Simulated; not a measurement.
# Sr2F8Co2, r2SCAN: a self-consistent calculation at fixed positions

Program: an electronic-structure code (development build), plane waves with its own PAW datasets. The cell is a known structure type with other elements put in, then strained and with its atoms displaced. It was generated, and needn't be a real material.

## Input

Lengths are in Å, energies in eV and positions fractional. Keys for the starting density, mixing and convergence are left out.

```yaml
crystal:
  lattice:
    - [0.018477, 5.419345, -0.19925]
    - [5.718285, 0.018477, 0.131328]
    - [2.744198, 2.907322, -5.327221]
  atoms:
    - { symbol: Sr, position: [0.27806, 0.251031, 0.47112] }
    - { symbol: Sr, position: [0.779856, 0.724112, 0.517791] }
    - { symbol: F, position: [0.777613, 0.303723, 0.7587] }
    - { symbol: F, position: [0.301607, 0.449755, 0.742335] }
    - { symbol: F, position: [0.450675, 0.957268, 0.759541] }
    - { symbol: F, position: [0.933134, 0.764132, 0.772098] }
    - { symbol: F, position: [0.754017, 0.483131, 0.254047] }
    - { symbol: F, position: [0.215739, 0.700884, 0.266962] }
    - { symbol: F, position: [0.042956, 0.211437, 0.245589] }
    - { symbol: F, position: [0.540476, 0.986035, 0.27246] }
    - { symbol: Co, position: [0.455314, 0.009545, 0.998608] }
    - { symbol: Co, position: [0.009993, 0.458826, 0.000291] }
kpoints:
  mp_grid: { grid: [4, 4, 4], shift: [0.0, 0.0, 0.0] }
magnetization:
  spin_polarized: false
scf:
  occupations: { method: tetrahedron }
  lower_state_search: "off"
hamiltonian:
  pseudopotentials: { kind: paw }
  xc: r2scan
basis:
  ecutwfc: 500
```

## Result

- Free energy: -23861.1007 eV per cell, -1988.4251 eV per atom (its zero depends on the PAW datasets)
- Valence electrons: 110
- k-points at the start of the run: 36
- Spin: not polarised

Electrons near each atom are the smooth valence density's integral over a sphere (radii in Å: Sr 1.40, F 0.96, Co 1.39). The spheres may overlap, only waves up to 11 Å⁻¹ are summed, and the values aren't ionic charges.

| Atom | Electrons |
|---|---|
| Sr 1 | 8.05 |
| Sr 2 | 8.18 |
| F 3 | 6.76 |
| F 4 | 6.84 |
| F 5 | 6.80 |
| F 6 | 6.74 |
| F 7 | 6.87 |
| F 8 | 6.81 |
| F 9 | 6.80 |
| F 10 | 6.73 |
| Co 11 | 17.21 |
| Co 12 | 18.20 |

Long-wave Fourier components of the smooth valence density, as its integral over the cell times exp(-iG·r), in electrons:

| h k l | d, Å | Re | Im |
|---|---|---|---|
| 0 0 1 | 5.279 | 15.2 | -0.36 |
| 0 1 0 | 5.126 | -2.61 | -4.92 |
| 1 0 1 | 4.962 | -0.80 | -6.53 |
| 0 1 1 | 4.929 | -0.53 | -5.86 |
| 1 0 0 | 4.678 | 0.92 | -3.94 |
| 1 1 1 | 3.946 | -28.9 | -8.32 |
| 1 -1 0 | 3.910 | -29.9 | -3.17 |
| 1 -1 1 | 3.277 | -29.8 | 4.72 |
| 1 1 2 | 3.192 | -34.2 | -3.54 |
| 1 1 0 | 3.130 | -36.6 | -6.59 |
| 0 1 -1 | 3.061 | 2.98 | -3.24 |
| 1 0 2 | 3.053 | 1.94 | -6.18 |
| 1 -1 -1 | 3.022 | -34.9 | -2.09 |
| 0 1 2 | 2.936 | 1.27 | -1.01 |

This state isn't known to be the ground state.
